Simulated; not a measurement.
# Au2RbI6, revPBE: a self-consistent calculation at fixed positions

Program: an electronic-structure code (development build), plane waves with its own PAW datasets. The cell is a crystal's, with a point defect. It was generated, and needn't be a real material.

## Input

Lengths are in Å, energies in eV and positions fractional. Keys for the starting density, mixing and convergence are left out.

```yaml
crystal:
  lattice:
    - [3.158683, 3.822703, 5.962171]
    - [3.299039, -4.121087, 6.082498]
    - [8.594082, -0.154388, -0.136343]
  atoms:
    - { symbol: Au, position: [0.004829, 0.988968, 0.992767] }
    - { symbol: Au, position: [0.512192, 0.509973, 0.496804] }
    - { symbol: Rb, position: [0.284779, 0.2719, 0.229445] }
    - { symbol: I, position: [0.265282, 0.810641, 0.187456] }
    - { symbol: I, position: [0.200039, 0.735155, 0.813781] }
    - { symbol: I, position: [0.736145, 0.209127, 0.825996] }
    - { symbol: I, position: [0.79776, 0.278777, 0.183786] }
    - { symbol: I, position: [0.717607, 0.696778, 0.349668] }
    - { symbol: I, position: [0.2851, 0.280295, 0.65123] }
kpoints:
  mp_grid: { grid: [3, 3, 3], shift: [0.0, 0.0, 0.5] }
magnetization:
  spin_polarized: false
scf:
  occupations: { method: fermi_dirac, width: 0.1218 }
  lower_state_search: "off"
hamiltonian:
  pseudopotentials: { kind: paw }
  xc: revpbe
basis:
  ecutwfc: 420
```

## Result

- Free energy: -74710.1211 eV per cell, -8301.1246 eV per atom (its zero depends on the PAW datasets)
- Energy extrapolated to zero smearing: -74709.9629 eV per cell
- Valence electrons: 149
- k-points at the start of the run: 14
- Spin: not polarised

Electrons near each atom are the smooth valence density's integral over a sphere (radii in Å: Au 1.40, Rb 1.40, I 1.40). The spheres may overlap, only waves up to 11 Å⁻¹ are summed, and the values aren't ionic charges.

| Atom | Electrons |
|---|---|
| Au 1 | 17.98 |
| Au 2 | 17.88 |
| Rb 3 | 7.45 |
| I 4 | 15.10 |
| I 5 | 15.09 |
| I 6 | 15.14 |
| I 7 | 15.02 |
| I 8 | 15.21 |
| I 9 | 15.06 |

Long-wave Fourier components of the smooth valence density, as its integral over the cell times exp(-iG·r), in electrons:

| h k l | d, Å | Re | Im |
|---|---|---|---|
| 0 0 1 | 7.638 | 8.17 | -7.44 |
| 0 1 0 | 6.739 | -3.56 | -5.91 |
| 1 0 0 | 6.552 | -1.59 | -6.13 |
| 1 1 1 | 6.385 | 5.73 | 10.5 |
| 1 1 0 | 6.071 | 53.7 | -3.61 |
| 0 1 1 | 5.901 | 53.8 | 1.16 |
| 1 0 1 | 5.667 | 53.7 | 1.33 |
| 0 1 -1 | 4.490 | 22.5 | -4.46 |
| 1 0 -1 | 4.484 | 20.8 | -3.67 |
| 1 1 2 | 4.218 | 6.63 | 4.97 |
| 1 2 1 | 4.017 | 7.66 | -7.97 |
| 1 -1 0 | 3.969 | 9.95 | -6.66 |
| 1 1 -1 | 3.952 | 56.3 | -2.47 |
| 2 1 1 | 3.865 | 6.87 | -3.39 |

This state isn't known to be the ground state.
